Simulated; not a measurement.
# DyMgCu, PBE: a self-consistent calculation at fixed positions

Program: an electronic-structure code (development build), plane waves with its own PAW datasets. The cell is disordered. It was generated, and needn't be a real material.

## Input

Lengths are in Å, energies in eV and positions fractional. Keys for the starting density, mixing and convergence are left out.

```yaml
crystal:
  lattice:
    - [4.693627, 1.273108, -0.354619]
    - [-0.508987, 3.967279, 0.126338]
    - [-0.165512, -0.030809, 3.412931]
  atoms:
    - { symbol: Dy, position: [0.067159, 0.647552, 0.729465] }
    - { symbol: Mg, position: [0.402958, 0.005192, 0.283339] }
    - { symbol: Cu, position: [0.853822, 0.191711, 0.186788] }
kpoints:
  mp_grid: { grid: [4, 5, 5], shift: [0.0, 0.0, 0.5] }
magnetization:
  spin_polarized: false
scf:
  occupations: { method: cold, width: 0.1968 }
  lower_state_search: "off"
hamiltonian:
  pseudopotentials: { kind: paw }
  xc: pbe
basis:
  ecutwfc: 420
```

## Result

- Free energy: -19149.6597 eV per cell, -6383.2199 eV per atom (its zero depends on the PAW datasets)
- Energy extrapolated to zero smearing: -19149.6121 eV per cell
- Valence electrons: 49
- k-points at the start of the run: 51
- Spin: not polarised

Electrons near each atom are the smooth valence density's integral over a sphere (radii in Å: Dy 1.40, Mg 1.40, Cu 1.40). The spheres may overlap, only waves up to 11 Å⁻¹ are summed, and the values aren't ionic charges.

| Atom | Electrons |
|---|---|
| Dy 1 | 17.99 |
| Mg 2 | 9.09 |
| Cu 3 | 18.51 |

Long-wave Fourier components of the smooth valence density, as its integral over the cell times exp(-iG·r), in electrons:

| h k l | d, Å | Re | Im |
|---|---|---|---|
| 1 0 0 | 4.793 | 18.2 | 2.00 |
| 0 1 0 | 3.962 | 4.80 | -3.41 |
| 0 0 1 | 3.388 | 2.61 | -7.89 |
| 1 1 0 | 3.285 | 5.44 | 4.79 |
| 1 0 -1 | 2.948 | -8.58 | -2.91 |
| 1 -1 0 | 2.865 | -23.7 | 2.01 |
| 0 1 1 | 2.635 | -19.6 | -23.9 |
| 1 0 1 | 2.615 | 13.8 | 13.6 |
| 0 1 -1 | 2.518 | 21.7 | 11.5 |
| 1 1 -1 | 2.418 | 23.3 | 6.51 |
| 2 0 0 | 2.397 | 5.91 | 10.3 |
| 1 -1 -1 | 2.315 | -11.5 | 3.55 |
| 1 1 1 | 2.303 | -10.5 | -10.2 |
| 2 1 0 | 2.189 | 14.0 | 22.2 |

This state isn't known to be the ground state.
